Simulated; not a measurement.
# Nb4Se8Ga, PBE: a self-consistent calculation at fixed positions

Program: an electronic-structure code (development build), plane waves with its own PAW datasets. The cell is strained, with displaced atoms. It was generated, and needn't be a real material.

## Input

Lengths are in Å, energies in eV and positions fractional. Keys for the starting density, mixing and convergence are left out.

```yaml
crystal:
  lattice:
    - [0.048897, 5.306024, 5.428167]
    - [5.03973, 0.249759, 5.227305]
    - [5.296996, 5.362428, -0.007507]
  atoms:
    - { symbol: Nb, position: [0.393502, 0.395834, 0.401457] }
    - { symbol: Nb, position: [0.822261, 0.398251, 0.399011] }
    - { symbol: Nb, position: [0.402147, 0.405023, 0.808243] }
    - { symbol: Nb, position: [0.410758, 0.789986, 0.398052] }
    - { symbol: Se, position: [0.643541, 0.623931, 0.632076] }
    - { symbol: Se, position: [0.097846, 0.637633, 0.6408] }
    - { symbol: Se, position: [0.635301, 0.636962, 0.092981] }
    - { symbol: Se, position: [0.629943, 0.105762, 0.640053] }
    - { symbol: Se, position: [0.135908, 0.143225, 0.1294] }
    - { symbol: Se, position: [0.596649, 0.132442, 0.143672] }
    - { symbol: Se, position: [0.124302, 0.151561, 0.596581] }
    - { symbol: Se, position: [0.144455, 0.596755, 0.132059] }
    - { symbol: Ga, position: [0.004925, 0.992215, 0.002962] }
kpoints:
  mp_grid: { grid: [3, 3, 3], shift: [0.0, 0.0, 0.0] }
magnetization:
  spin_polarized: false
scf:
  occupations: { method: fermi_dirac }
  lower_state_search: "off"
hamiltonian:
  pseudopotentials: { kind: paw }
  xc: pbe
basis:
  ecutwfc: 420
```

## Result

- Free energy: -65754.7430 eV per cell, -5058.0572 eV per atom (its zero depends on the PAW datasets)
- Energy extrapolated to zero smearing: -65754.6334 eV per cell
- Valence electrons: 193
- k-points at the start of the run: 14
- Spin: not polarised

Electrons near each atom are the smooth valence density's integral over a sphere (radii in Å: Nb 1.40, Se 1.40, Ga 1.40). The spheres may overlap, only waves up to 11 Å⁻¹ are summed, and the values aren't ionic charges.

| Atom | Electrons |
|---|---|
| Nb 1 | 11.40 |
| Nb 2 | 11.46 |
| Nb 3 | 11.47 |
| Nb 4 | 11.46 |
| Se 5 | 15.33 |
| Se 6 | 15.22 |
| Se 7 | 15.16 |
| Se 8 | 15.28 |
| Se 9 | 15.07 |
| Se 10 | 15.10 |
| Se 11 | 15.10 |
| Se 12 | 15.20 |
| Ga 13 | 12.13 |

Long-wave Fourier components of the smooth valence density, as its integral over the cell times exp(-iG·r), in electrons:

| h k l | d, Å | Re | Im |
|---|---|---|---|
| 0 0 1 | 6.160 | -10.2 | -8.55 |
| 1 1 1 | 6.145 | -9.81 | 11.4 |
| 1 0 0 | 6.061 | -10.0 | -9.11 |
| 0 1 0 | 5.761 | -14.1 | -10.1 |
| 1 1 0 | 5.325 | 9.14 | 0.17 |
| 1 0 1 | 5.200 | 8.32 | -0.98 |
| 0 1 1 | 5.134 | 12.1 | 0.68 |
| 2 1 1 | 3.794 | 12.9 | 0.25 |
| 1 0 -1 | 3.775 | 13.8 | -2.67 |
| 1 1 2 | 3.768 | 13.3 | -4.77 |
| 0 1 -1 | 3.651 | 14.8 | 3.35 |
| 1 2 1 | 3.622 | 13.7 | -3.98 |
| 1 -1 0 | 3.548 | 13.9 | 2.29 |
| 2 1 0 | 3.247 | 17.3 | -12.6 |

This state isn't known to be the ground state.
